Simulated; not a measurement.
# Cl6K2Ti, PBE: a self-consistent calculation at fixed positions

Program: an electronic-structure code (development build), plane waves with its own PAW datasets. The cell is disordered. It was generated, and needn't be a real material.

## Input

Lengths are in Å, energies in eV and positions fractional. Keys for the starting density, mixing and convergence are left out.

```yaml
crystal:
  lattice:
    - [5.78222, 0.358416, 1.086026]
    - [-1.471015, 5.773471, 2.485419]
    - [1.52813, -5.131111, 5.443075]
  atoms:
    - { symbol: Cl, position: [0.864996, 0.720922, 0.990835] }
    - { symbol: Cl, position: [0.846588, 0.64959, 0.32263] }
    - { symbol: Cl, position: [0.714204, 0.028451, 0.334397] }
    - { symbol: Cl, position: [0.724781, 0.664226, 0.682758] }
    - { symbol: Cl, position: [0.003333, 0.214541, 0.546528] }
    - { symbol: Cl, position: [0.178106, 0.351372, 0.255307] }
    - { symbol: K, position: [0.274364, 0.822729, 0.59033] }
    - { symbol: K, position: [0.715951, 0.189343, 0.975972] }
    - { symbol: Ti, position: [0.295846, 0.431719, 0.832612] }
kpoints:
  mp_grid: { grid: [3, 3, 3], shift: [0.0, 0.0, 0.0] }
magnetization:
  spin_polarized: false
scf:
  occupations: { method: fermi_dirac }
  lower_state_search: "off"
hamiltonian:
  pseudopotentials: { kind: paw }
  xc: pbe
basis:
  ecutwfc: 420
```

## Result

- Free energy: -12054.6783 eV per cell, -1339.4087 eV per atom (its zero depends on the PAW datasets)
- Energy extrapolated to zero smearing: -12054.4616 eV per cell
- Valence electrons: 72
- k-points at the start of the run: 14
- Spin: not polarised

Electrons near each atom are the smooth valence density's integral over a sphere (radii in Å: Cl 1.28, K 1.40, Ti 1.40). The spheres may overlap, only waves up to 11 Å⁻¹ are summed, and the values aren't ionic charges.

| Atom | Electrons |
|---|---|
| Cl 1 | 6.13 |
| Cl 2 | 6.10 |
| Cl 3 | 6.14 |
| Cl 4 | 6.13 |
| Cl 5 | 6.12 |
| Cl 6 | 6.11 |
| K 7 | 7.81 |
| K 8 | 7.81 |
| Ti 9 | 10.26 |

Long-wave Fourier components of the smooth valence density, as its integral over the cell times exp(-iG·r), in electrons:

| h k l | d, Å | Re | Im |
|---|---|---|---|
| 0 0 1 | 6.821 | -2.16 | 4.92 |
| 0 1 0 | 5.992 | -7.11 | -0.42 |
| 1 0 0 | 5.646 | 7.87 | 5.57 |
| 0 1 -1 | 5.617 | -3.29 | 0.05 |
| 1 0 1 | 5.077 | 5.12 | -0.70 |
| 1 -1 1 | 4.492 | 1.73 | 1.20 |
| 1 1 0 | 4.129 | -7.78 | 8.77 |
| 1 -1 0 | 4.090 | 4.11 | 9.02 |
| 1 0 -1 | 3.865 | -11.4 | 9.99 |
| 0 1 1 | 3.863 | -8.58 | -11.3 |
| 1 1 -1 | 3.614 | -3.44 | 7.80 |
| 0 1 -2 | 3.569 | 3.42 | 4.25 |
| 1 -1 2 | 3.486 | -17.3 | -0.84 |
| 1 1 1 | 3.456 | 1.44 | 22.1 |

This state isn't known to be the ground state.
